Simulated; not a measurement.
# O2Cu2Cs2, HSE06: a self-consistent calculation at fixed positions

Program: an electronic-structure code (development build), plane waves with its own PAW datasets. The cell matches entry 1536958 of the Crystallography Open Database, at 1.017 times its volume per atom.

## Input

Lengths are in Å, energies in eV and positions fractional. Keys for the starting density, mixing and convergence are left out.

```yaml
crystal:
  lattice:
    - [2.96601657, 5.14766531, 0.0]
    - [2.96601657, -5.14766531, 0.0]
    - [0.0, 0.0, -5.11448051]
  atoms:
    - { symbol: O, position: [0.8739, 0.1261, 0.75], spin: 0.0 }
    - { symbol: O, position: [0.1261, 0.8739, 0.25], spin: 0.0 }
    - { symbol: Cu, position: [0.0, 0.0, 0.0], spin: 1.0 }
    - { symbol: Cu, position: [0.0, 0.0, 0.5], spin: 1.0 }
    - { symbol: Cs, position: [0.3285, 0.6715, 0.75], spin: 0.0 }
    - { symbol: Cs, position: [0.6715, 0.3285, 0.25], spin: 0.0 }
kpoints:
  mp_grid: { grid: [2, 2, 2], shift: [0, 0, 0] }
magnetization:
  spin_polarized: true
scf:
  occupations: { method: fermi_dirac, width: 0.0153 }
hamiltonian:
  pseudopotentials: { kind: paw }
  xc: hse06
basis:
  ecutwfc: 420
```

## Result

The hybrid ran on the mesh above. Its free energy and density were then corrected to a 4×4×4 mesh, by adding the change that a PBE run showed between the two meshes.

- Free energy: -25734.9882 eV per cell, -4289.1647 eV per atom (its zero depends on the PAW datasets)
- Valence electrons: 68
- k-points at the start of the run: 6
- Spin: collinear, with every site's spin moment under 0.01 μB

Electrons near each atom are the smooth valence density's integral over a sphere (radii in Å: O 0.95, Cu 1.40, Cs 1.40). The spheres may overlap, only waves up to 11 Å⁻¹ are summed, and the values aren't ionic charges.

| Atom | Electrons |
|---|---|
| O 1 | 5.68 |
| O 2 | 5.68 |
| Cu 3 | 19.27 |
| Cu 4 | 19.27 |
| Cs 5 | 6.71 |
| Cs 6 | 6.71 |

Long-wave Fourier components of the smooth valence density, as its integral over the cell times exp(-iG·r), in electrons:

| h k l | d, Å | Re | Im |
|---|---|---|---|
| 1 -1 0 | 5.148 | 27.5 | 0.00 |
| 0 1 0 | 5.140 | 36.8 | 0.00 |
| 1 0 0 | 5.140 | 36.8 | 0.00 |
| 1 -1 1 | 3.628 | -17.1 | 0.00 |
| 1 -1 -1 | 3.628 | 17.1 | 0.00 |
| 0 1 1 | 3.625 | -0.08 | 0.00 |
| 0 1 -1 | 3.625 | 0.08 | 0.00 |
| 1 0 1 | 3.625 | 0.08 | 0.00 |
| 1 0 -1 | 3.625 | -0.08 | 0.00 |
| 1 -2 0 | 2.970 | 28.3 | 0.00 |
| 2 -1 0 | 2.970 | 28.3 | 0.00 |
| 1 1 0 | 2.966 | 43.7 | 0.00 |
| 2 -2 0 | 2.574 | 17.4 | 0.00 |
| 0 2 0 | 2.570 | 24.5 | 0.00 |

This state isn't known to be the ground state.
